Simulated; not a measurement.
# Fe2F6, r2SCAN +U with spin-orbit coupling: a self-consistent calculation at fixed positions

Program: an electronic-structure code (development build), plane waves with its own PAW datasets. The cell is strained, with displaced atoms. It was generated, and needn't be a real material.

## Input

Lengths are in Å, energies in eV and positions fractional. Keys for the starting density, mixing and convergence are left out.

```yaml
crystal:
  lattice:
    - [4.965469, 0.014995, 0.23878]
    - [-2.261087, 1.137122, 4.340625]
    - [-2.495721, -4.178288, 0.114349]
  atoms:
    - { symbol: Fe, position: [0.002657, 0.011121, 0.006077], spin: 4, spin_axis: [-0.51265, -0.85827, 0.02349] }
    - { symbol: Fe, position: [0.007169, 0.477389, 0.505892], spin: -4, spin_axis: [-0.51265, -0.85827, 0.02349] }
    - { symbol: F, position: [0.874911, 0.273761, 0.74997] }
    - { symbol: F, position: [0.139147, 0.277529, 0.372944] }
    - { symbol: F, position: [0.488411, 0.246246, 0.119972] }
    - { symbol: F, position: [0.128313, 0.744574, 0.218712] }
    - { symbol: F, position: [0.859289, 0.762245, 0.591828] }
    - { symbol: F, position: [0.511356, 0.755516, 0.876918] }
kpoints:
  mp_grid: { grid: [5, 4, 5], shift: [0.0, 0.5, 0.0] }
magnetization:
  noncollinear: true
  spin_orbit: true
scf:
  occupations: { method: fermi_dirac, width: 0.0873 }
hamiltonian:
  pseudopotentials: { kind: paw_fr }
  xc: r2scan
  hubbard:
    projectors: all-electron-ortho-atomic
    sites: [{ species: Fe, l: d, u_eff: 2.6 }]
basis:
  ecutwfc: 500
```

## Result

- Free energy: -13828.0248 eV per cell, -1728.5031 eV per atom (its zero depends on the PAW datasets)
- Energy extrapolated to zero smearing: -13828.0248 eV per cell
- Valence electrons: 74
- k-points at the start of the run: 100
- Spin: spinor wavefunctions
- Total spin moment of the cell: about (0.0, 0.0, 0.0) μB

Electrons near each atom are the smooth valence density's integral over a sphere (radii in Å: Fe 1.40, F 0.96). The spheres may overlap, only waves up to 11 Å⁻¹ are summed, and the values aren't ionic charges. The spin moments are the program's own, under a smooth weight round each atom that overlaps its neighbours', so an atom can show some of a neighbour's spin and they needn't add up to the total.

| Atom | Electrons | Spin moment (x, y, z), μB |
|---|---|---|
| Fe 1 | 16.19 | -2.13, -3.56, 0.10 |
| Fe 2 | 16.49 | 2.13, 3.56, -0.10 |
| F 3 | 6.88 | 0.09, 0.15, 0.00 |
| F 4 | 6.87 | 0.16, 0.27, -0.01 |
| F 5 | 6.75 | -0.04, -0.07, 0.00 |
| F 6 | 6.82 | -0.15, -0.26, 0.01 |
| F 7 | 6.75 | 0.01, 0.02, 0.00 |
| F 8 | 6.74 | -0.03, -0.04, 0.00 |

Eigenvalues of the Hubbard occupation matrices (spin and orbital together):

- Fe 1 3d: 0.07 0.09 0.09 0.18 0.22 0.98 0.99 0.99 0.99 0.99
- Fe 2 3d: 0.07 0.09 0.10 0.18 0.22 0.98 0.99 0.99 0.99 0.99

Long-wave Fourier components of the smooth valence density, as its integral over the cell times exp(-iG·r), in electrons:

| h k l | d, Å | Re | Im |
|---|---|---|---|
| 0 1 0 | 4.501 | -1.28 | -2.49 |
| 1 0 -1 | 4.109 | 1.19 | -0.65 |
| 0 0 1 | 4.098 | 0.68 | -0.86 |
| 1 -1 0 | 3.882 | 0.24 | 3.62 |
| 1 0 0 | 3.828 | 28.6 | -0.80 |
| 1 -1 -1 | 3.571 | 27.0 | -1.32 |
| 0 1 -1 | 3.374 | 27.5 | 1.55 |
| 0 1 1 | 2.773 | 18.0 | 0.45 |
| 1 1 -1 | 2.685 | 15.7 | -0.14 |
| 1 -2 0 | 2.475 | 16.7 | -4.22 |
| 2 -1 -1 | 2.474 | 3.41 | -1.20 |
| 1 1 0 | 2.434 | -2.41 | -1.33 |
| 1 0 -2 | 2.430 | 8.70 | 3.25 |
| 1 -1 1 | 2.401 | 4.90 | -3.43 |

This state isn't known to be the ground state.
